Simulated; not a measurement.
# H3, r2SCAN: a self-consistent calculation at fixed positions

Program: an electronic-structure code (development build), plane waves with its own PAW datasets. The cell is a known structure type with other elements put in, then strained and with its atoms displaced. It was generated, and needn't be a real material.

## Input

Lengths are in Å, energies in eV and positions fractional. Keys for the starting density, mixing and convergence are left out.

```yaml
crystal:
  lattice:
    - [2.572683, -0.04471, 0.021743]
    - [-1.325061, 2.373386, 0.022002]
    - [0.02892, 0.050487, 3.581759]
  atoms:
    - { symbol: H, position: [0.232032, 0.009935, 0.309841] }
    - { symbol: H, position: [0.977203, 0.217359, 0.67923] }
    - { symbol: H, position: [0.714061, 0.733784, 0.008089] }
kpoints:
  mp_grid: { grid: [8, 8, 5], shift: [0.0, 0.0, 0.0] }
magnetization:
  spin_polarized: false
scf:
  occupations: { method: gaussian, width: 0.0125 }
  lower_state_search: "off"
hamiltonian:
  pseudopotentials: { kind: paw }
  xc: r2scan
basis:
  ecutwfc: 500
```

## Result

- Free energy: -43.2419 eV per cell, -14.4140 eV per atom (its zero depends on the PAW datasets)
- Energy extrapolated to zero smearing: -43.2419 eV per cell
- Valence electrons: 3
- k-points at the start of the run: 162
- Spin: not polarised

Electrons near each atom are the smooth valence density's integral over a sphere (radii in Å: H 0.66). The spheres may overlap, only waves up to 11 Å⁻¹ are summed, and the values aren't ionic charges.

| Atom | Electrons |
|---|---|
| H 1 | 0.43 |
| H 2 | 0.44 |
| H 3 | 0.44 |

Long-wave Fourier components of the smooth valence density, as its integral over the cell times exp(-iG·r), in electrons:

| h k l | d, Å | Re | Im |
|---|---|---|---|
| 0 0 1 | 3.580 | 0.12 | -0.04 |
| 0 1 0 | 2.349 | 0.55 | -0.01 |
| 1 -1 0 | 2.289 | 0.58 | 0.07 |
| 1 0 0 | 2.224 | 0.42 | 0.07 |
| 0 1 1 | 1.990 | 0.12 | 0.26 |
| 0 1 -1 | 1.939 | -0.39 | 0.61 |
| 1 -1 1 | 1.930 | -0.29 | -0.03 |
| 1 -1 -1 | 1.927 | 0.76 | 0.06 |
| 1 0 1 | 1.914 | -0.46 | 0.57 |
| 1 0 -1 | 1.865 | 0.11 | 0.16 |
| 0 0 2 | 1.790 | -0.09 | -0.05 |
| 0 1 2 | 1.444 | -0.22 | 0.31 |
| 1 0 2 | 1.414 | -0.01 | 0.12 |
| 1 -1 2 | 1.411 | 0.30 | 0.02 |

This state isn't known to be the ground state.
